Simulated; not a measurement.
# Ir2LiO6Ag3, RPBE: a self-consistent calculation at fixed positions

Program: an electronic-structure code (development build), plane waves with its own PAW datasets. The cell is a slab in vacuum. It was generated, and needn't be a real material.

## Input

Lengths are in Å, energies in eV and positions fractional. Keys for the starting density, mixing and convergence are left out.

```yaml
crystal:
  lattice:
    - [5.403075, 0.0, 0.0]
    - [-2.685208, -4.741852, 0.0]
    - [0.0, 0.0, 21.89699855]
  atoms:
    - { symbol: Ir, position: [0.769586, 0.45447, 0.45587057] }
    - { symbol: Ir, position: [0.459009, 0.810882, 0.44688704] }
    - { symbol: Li, position: [0.116252, 0.147848, 0.45016516] }
    - { symbol: O, position: [0.483714, 0.501516, 0.38818106] }
    - { symbol: O, position: [0.818642, 0.82702, 0.50518628] }
    - { symbol: O, position: [0.111124, 0.773873, 0.40378072] }
    - { symbol: O, position: [0.532621, 0.188505, 0.50509139] }
    - { symbol: O, position: [0.103196, 0.458186, 0.49655272] }
    - { symbol: O, position: [0.762926, 0.126784, 0.40200439] }
    - { symbol: Ag, position: [0.455184, 0.154061, 0.61181895] }
    - { symbol: Ag, position: [0.11423, 0.497623, 0.59682825] }
    - { symbol: Ag, position: [0.76386, 0.875655, 0.58948417] }
kpoints:
  mp_grid: { grid: [4, 4, 1], shift: [0.5, 0.5, 0.0] }
magnetization:
  spin_polarized: false
scf:
  occupations: { method: fermi_dirac }
  lower_state_search: "off"
hamiltonian:
  pseudopotentials: { kind: paw }
  xc: rpbe
efield:
  axis: 3
  dipole_correction: true
  amplitude: -0.218
basis:
  ecutwfc: 420
```

## Result

- Free energy: -50302.0329 eV per cell, -4191.8361 eV per atom (its zero depends on the PAW datasets)
- Energy extrapolated to zero smearing: -50301.8596 eV per cell
- Valence electrons: 130
- k-points at the start of the run: 8
- Spin: not polarised

Electrons near each atom are the smooth valence density's integral over a sphere (radii in Å: Ir 1.40, Li 1.40, O 0.95, Ag 1.40). The spheres may overlap, only waves up to 11 Å⁻¹ are summed, and the values aren't ionic charges.

| Atom | Electrons |
|---|---|
| Ir 1 | 16.36 |
| Ir 2 | 15.84 |
| Li 3 | 3.05 |
| O 4 | 5.37 |
| O 5 | 5.62 |
| O 6 | 5.51 |
| O 7 | 5.74 |
| O 8 | 5.62 |
| O 9 | 5.54 |
| Ag 10 | 17.86 |
| Ag 11 | 17.89 |
| Ag 12 | 18.16 |

Long-wave Fourier components of the smooth valence density, as its integral over the cell times exp(-iG·r), in electrons:

| h k l | d, Å | Re | Im |
|---|---|---|---|
| 0 0 1 | 21.897 | -113 | 11.5 |
| 0 0 2 | 10.948 | 68.5 | -15.3 |
| 0 0 3 | 7.299 | -15.7 | 8.20 |
| 0 0 4 | 5.474 | -25.5 | 7.25 |
| 0 1 0 | 4.742 | -3.40 | 4.50 |
| 1 0 0 | 4.702 | -10.8 | 13.2 |
| 1 -1 0 | 4.688 | -17.5 | 4.97 |
| 0 1 1 | 4.634 | 9.64 | 0.07 |
| 0 1 -1 | 4.634 | -2.03 | -10.4 |
| 1 0 1 | 4.597 | 11.4 | -11.5 |
| 1 0 -1 | 4.597 | 5.59 | -14.6 |
| 1 -1 1 | 4.584 | 14.3 | -4.73 |
| 1 -1 -1 | 4.584 | 16.6 | -4.86 |
| 0 0 5 | 4.379 | 42.8 | -24.4 |

This state isn't known to be the ground state.
